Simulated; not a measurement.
# Ag2F8Au2, PBE: a self-consistent calculation at fixed positions

Program: an electronic-structure code (development build), plane waves with its own PAW datasets. The cell is a slab in vacuum. It was generated, and needn't be a real material.

## Input

Lengths are in Å, energies in eV and positions fractional. Keys for the starting density, mixing and convergence are left out.

```yaml
crystal:
  lattice:
    - [5.844062, 0.0, 0.0]
    - [2.949301, -10.335169, 0.0]
    - [0.0, 0.0, 19.971206]
  atoms:
    - { symbol: Ag, position: [0.28148, 0.434419, 0.44260788] }
    - { symbol: Ag, position: [0.899579, 0.194612, 0.51996944] }
    - { symbol: F, position: [0.235444, 0.203089, 0.43610591] }
    - { symbol: F, position: [0.939542, 0.798876, 0.5638941] }
    - { symbol: F, position: [0.646667, 0.038634, 0.48653633] }
    - { symbol: F, position: [0.194391, 0.959728, 0.51320714] }
    - { symbol: F, position: [0.494482, 0.343691, 0.55626305] }
    - { symbol: F, position: [0.952497, 0.425943, 0.5296437] }
    - { symbol: F, position: [0.00487, 0.661117, 0.45280581] }
    - { symbol: F, position: [0.539332, 0.586543, 0.4784868] }
    - { symbol: Au, position: [0.710343, 0.568806, 0.56072484] }
    - { symbol: Au, position: [0.096574, 0.81264, 0.48256264] }
kpoints:
  mp_grid: { grid: [3, 2, 1], shift: [0.0, 0.0, 0.0] }
magnetization:
  spin_polarized: false
scf:
  occupations: { method: fermi_dirac }
hamiltonian:
  pseudopotentials: { kind: paw }
  xc: pbe
basis:
  ecutwfc: 420
efield:
  axis: 3
  dipole_correction: true
```

## Result

- Free energy: -47929.0922 eV per cell, -3994.0910 eV per atom (its zero depends on the PAW datasets)
- Energy extrapolated to zero smearing: -47928.8519 eV per cell
- Valence electrons: 132
- k-points at the start of the run: 4
- Spin: not polarised

Electrons near each atom are the smooth valence density's integral over a sphere (radii in Å: Ag 1.40, F 0.96, Au 1.40). The spheres may overlap, only waves up to 11 Å⁻¹ are summed, and the values aren't ionic charges.

| Atom | Electrons |
|---|---|
| Ag 1 | 17.61 |
| Ag 2 | 17.55 |
| F 3 | 6.49 |
| F 4 | 6.63 |
| F 5 | 6.45 |
| F 6 | 6.64 |
| F 7 | 6.52 |
| F 8 | 6.68 |
| F 9 | 6.67 |
| F 10 | 6.67 |
| Au 11 | 17.89 |
| Au 12 | 18.02 |

Long-wave Fourier components of the smooth valence density, as the integral over the cell of the density times exp(-iG·r), in electrons:

| h k l | d, Å | Re | Im |
|---|---|---|---|
| 0 0 1 | 19.971 | -126 | 1.36 |
| 0 1 0 | 10.335 | -21.7 | 0.18 |
| 0 0 2 | 9.986 | 109 | -2.32 |
| 0 1 1 | 9.179 | 17.2 | -1.06 |
| 0 1 -1 | 9.179 | 21.3 | 0.54 |
| 0 1 2 | 7.181 | -9.35 | 1.76 |
| 0 1 -2 | 7.181 | -15.4 | -0.81 |
| 0 0 3 | 6.657 | -84.2 | 2.60 |
| 1 1 0 | 5.628 | 15.1 | 6.82 |
| 1 0 0 | 5.620 | 23.9 | -1.96 |
| 0 1 3 | 5.597 | 0.56 | -2.08 |
| 0 1 -3 | 5.597 | 4.57 | 0.46 |
| 1 1 1 | 5.417 | -4.89 | -2.16 |
| 1 1 -1 | 5.417 | -26.4 | -10.0 |

This state isn't known to be the ground state.
